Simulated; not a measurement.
# Cs2Sb2Ta2, PBE: a self-consistent calculation at fixed positions

Program: an electronic-structure code (development build), plane waves with its own PAW datasets. The cell is a known structure type with other elements put in, then strained and with its atoms displaced. It was generated, and needn't be a real material.

## Input

Lengths are in Å, energies in eV and positions fractional. Keys for the starting density, mixing and convergence are left out.

```yaml
crystal:
  lattice:
    - [4.836459, -0.040879, 0.065106]
    - [-0.040879, 4.955432, -0.077922]
    - [0.11422, -0.136705, 8.600467]
  atoms:
    - { symbol: Cs, position: [0.972732, 0.531328, 0.671064] }
    - { symbol: Cs, position: [0.545497, 0.025607, 0.341898] }
    - { symbol: Sb, position: [0.987865, 0.510065, 0.232756] }
    - { symbol: Sb, position: [0.482705, 0.977601, 0.847282] }
    - { symbol: Ta, position: [0.984076, 0.007334, 0.001132] }
    - { symbol: Ta, position: [0.516659, 0.500824, 0.013591] }
kpoints:
  mp_grid: { grid: [4, 4, 2], shift: [0.5, 0.0, 0.0] }
magnetization:
  spin_polarized: false
scf:
  occupations: { method: fermi_dirac }
  lower_state_search: "off"
hamiltonian:
  pseudopotentials: { kind: paw }
  xc: pbe
basis:
  ecutwfc: 420
```

## Result

- Free energy: -44172.6661 eV per cell, -7362.1110 eV per atom (its zero depends on the PAW datasets)
- Energy extrapolated to zero smearing: -44172.5665 eV per cell
- Valence electrons: 74
- k-points at the start of the run: 16
- Spin: not polarised

Electrons near each atom are the smooth valence density's integral over a sphere (radii in Å: Cs 1.40, Sb 1.40, Ta 1.40). The spheres may overlap, only waves up to 11 Å⁻¹ are summed, and the values aren't ionic charges.

| Atom | Electrons |
|---|---|
| Cs 1 | 6.72 |
| Cs 2 | 6.73 |
| Sb 3 | 13.13 |
| Sb 4 | 13.34 |
| Ta 5 | 10.94 |
| Ta 6 | 10.89 |

Long-wave Fourier components of the smooth valence density, as its integral over the cell times exp(-iG·r), in electrons:

| h k l | d, Å | Re | Im |
|---|---|---|---|
| 0 0 1 | 8.595 | 25.4 | -3.25 |
| 0 1 0 | 4.953 | -0.12 | 2.27 |
| 1 0 0 | 4.835 | 0.25 | 4.20 |
| 0 1 -1 | 4.351 | 7.06 | -12.1 |
| 0 0 2 | 4.298 | -1.97 | 7.04 |
| 1 0 1 | 4.262 | -2.50 | -11.2 |
| 0 1 1 | 4.235 | 2.73 | 13.2 |
| 1 0 -1 | 4.167 | -7.18 | 11.4 |
| 1 -1 0 | 3.488 | -12.4 | -1.64 |
| 1 1 0 | 3.432 | -11.8 | -1.29 |
| 0 1 -2 | 3.297 | 6.69 | -19.7 |
| 1 -1 1 | 3.279 | 11.1 | 1.68 |
| 1 0 2 | 3.255 | -5.51 | -15.3 |
| 0 1 2 | 3.197 | 6.40 | 16.1 |

This state isn't known to be the ground state.
